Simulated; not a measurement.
# Ni2As2, PBE: a self-consistent calculation at fixed positions

Program: an electronic-structure code (development build), plane waves with its own PAW datasets. The cell is a known structure type with other elements put in, at an estimated volume. It was generated, and needn't be a real material.

## Input

Lengths are in Å, energies in eV and positions fractional. Keys for the starting density, mixing and convergence are left out.

```yaml
crystal:
  lattice:
    - [4.9949266, 2.4974633, 2.4974633]
    - [2.4974633, 4.9949266, 2.4974633]
    - [2.4974633, 2.4974633, 4.9949266]
  atoms:
    - { symbol: Ni, position: [0.0, 0.0, 0.0], spin: 3.0 }
    - { symbol: Ni, position: [0.5, 0.5, 0.5], spin: 3.0 }
    - { symbol: As, position: [0.25, 0.25, 0.25] }
    - { symbol: As, position: [0.75, 0.75, 0.75] }
kpoints:
  mp_grid: { grid: [6, 6, 6], shift: [0.0, 0.0, 0.0] }
magnetization:
  spin_polarized: true
scf:
  occupations: { method: fermi_dirac, width: 0.0713 }
hamiltonian:
  pseudopotentials: { kind: paw }
  xc: pbe
basis:
  ecutwfc: 420
```

## Result

- Free energy: -21391.7970 eV per cell, -5347.9492 eV per atom (its zero depends on the PAW datasets)
- Energy extrapolated to zero smearing: -21391.7731 eV per cell
- Valence electrons: 66
- k-points at the start of the run: 32
- Spin: collinear, with every site's spin moment under 0.01 μB

Electrons near each atom are the smooth valence density's integral over a sphere (radii in Å: Ni 1.38, As 1.40). The spheres may overlap, only waves up to 11 Å⁻¹ are summed, and the values aren't ionic charges.

| Atom | Electrons |
|---|---|
| Ni 1 | 17.73 |
| Ni 2 | 17.73 |
| As 3 | 14.12 |
| As 4 | 14.12 |

Long-wave Fourier components of the smooth valence density, as the integral over the cell of the density times exp(-iG·r), in electrons:

| h k l | d, Å | Re | Im |
|---|---|---|---|
| 0 1 1 | 2.884 | 7.19 | 0.00 |
| 1 0 1 | 2.884 | 7.19 | 0.00 |
| 1 1 0 | 2.884 | 7.19 | 0.00 |
| 2 2 2 | 2.884 | 7.18 | 0.00 |
| 1 1 2 | 2.498 | 42.0 | 0.00 |
| 1 2 1 | 2.498 | 42.0 | 0.00 |
| 2 1 1 | 2.498 | 42.0 | 0.00 |
| 3 2 3 | 1.766 | 31.2 | 0.00 |
| 0 1 -1 | 1.766 | 31.2 | 0.00 |
| 1 0 -1 | 1.766 | 31.2 | 0.00 |
| 1 -1 0 | 1.766 | 31.2 | 0.00 |
| 3 3 2 | 1.766 | 31.2 | 0.00 |
| 2 3 3 | 1.766 | 31.2 | 0.00 |
| 0 0 2 | 1.506 | 5.51 | 0.00 |

This state isn't known to be the ground state.
